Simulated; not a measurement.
# Au2Cl6Cs2, r2SCAN: a self-consistent calculation at fixed positions

Program: an electronic-structure code (development build), plane waves with its own PAW datasets. The cell is a known structure type with other elements put in, then strained and with its atoms displaced. It was generated, and needn't be a real material.

## Input

Lengths are in Å, energies in eV and positions fractional. Keys for the starting density, mixing and convergence are left out.

```yaml
crystal:
  lattice:
    - [-0.009941, 7.660483, -0.001986]
    - [7.689177, -0.009941, 0.098772]
    - [3.76753, 3.826721, -5.583744]
  atoms:
    - { symbol: Au, position: [0.001037, 0.998366, 0.998396] }
    - { symbol: Au, position: [0.509513, 0.503129, 0.99367] }
    - { symbol: Cl, position: [0.223, 0.227013, 0.996554] }
    - { symbol: Cl, position: [0.224323, 0.776459, 0.999273] }
    - { symbol: Cl, position: [0.771237, 0.77407, 0.999446] }
    - { symbol: Cl, position: [0.77403, 0.228731, 0.997638] }
    - { symbol: Cl, position: [0.707017, 0.710888, 0.57847] }
    - { symbol: Cl, position: [0.28501, 0.276155, 0.436538] }
    - { symbol: Cs, position: [0.75129, 0.250578, 0.503481] }
    - { symbol: Cs, position: [0.243638, 0.752522, 0.510016] }
kpoints:
  mp_grid: { grid: [3, 3, 3], shift: [0.0, 0.0, 0.5] }
magnetization:
  spin_polarized: false
scf:
  occupations: { method: fermi_dirac }
  lower_state_search: "off"
hamiltonian:
  pseudopotentials: { kind: paw }
  xc: r2scan
basis:
  ecutwfc: 500
```

## Result

- Free energy: -44212.2387 eV per cell, -4421.2239 eV per atom (its zero depends on the PAW datasets)
- Energy extrapolated to zero smearing: -44212.2306 eV per cell
- Valence electrons: 98
- k-points at the start of the run: 14
- Spin: not polarised

Electrons near each atom are the smooth valence density's integral over a sphere (radii in Å: Au 1.40, Cl 1.28, Cs 1.40). The spheres may overlap, only waves up to 11 Å⁻¹ are summed, and the values aren't ionic charges.

| Atom | Electrons |
|---|---|
| Au 1 | 17.70 |
| Au 2 | 17.68 |
| Cl 3 | 6.16 |
| Cl 4 | 6.17 |
| Cl 5 | 6.16 |
| Cl 6 | 6.15 |
| Cl 7 | 6.22 |
| Cl 8 | 6.17 |
| Cs 9 | 6.66 |
| Cs 10 | 6.66 |

Long-wave Fourier components of the smooth valence density, as the integral over the cell of the density times exp(-iG·r), in electrons:

| h k l | d, Å | Re | Im |
|---|---|---|---|
| 0 1 0 | 6.426 | 1.14 | 0.34 |
| 1 0 1 | 6.335 | 1.22 | 0.56 |
| 1 0 0 | 6.333 | 1.04 | 0.85 |
| 0 1 1 | 6.275 | 0.43 | 0.05 |
| 0 0 1 | 5.631 | 32.7 | 2.10 |
| 1 -1 0 | 5.433 | 31.9 | -1.40 |
| 1 1 1 | 5.419 | 31.9 | -0.07 |
| 1 -1 1 | 3.946 | 28.9 | 0.33 |
| 1 1 0 | 3.940 | 29.0 | -1.81 |
| 1 -1 -1 | 3.874 | 28.8 | -1.16 |
| 1 1 2 | 3.870 | 28.7 | -0.40 |
| 0 2 1 | 3.844 | 28.1 | 0.35 |
| 2 0 1 | 3.830 | 28.1 | -1.82 |
| 0 1 -1 | 3.408 | 7.35 | 1.20 |

This state isn't known to be the ground state.
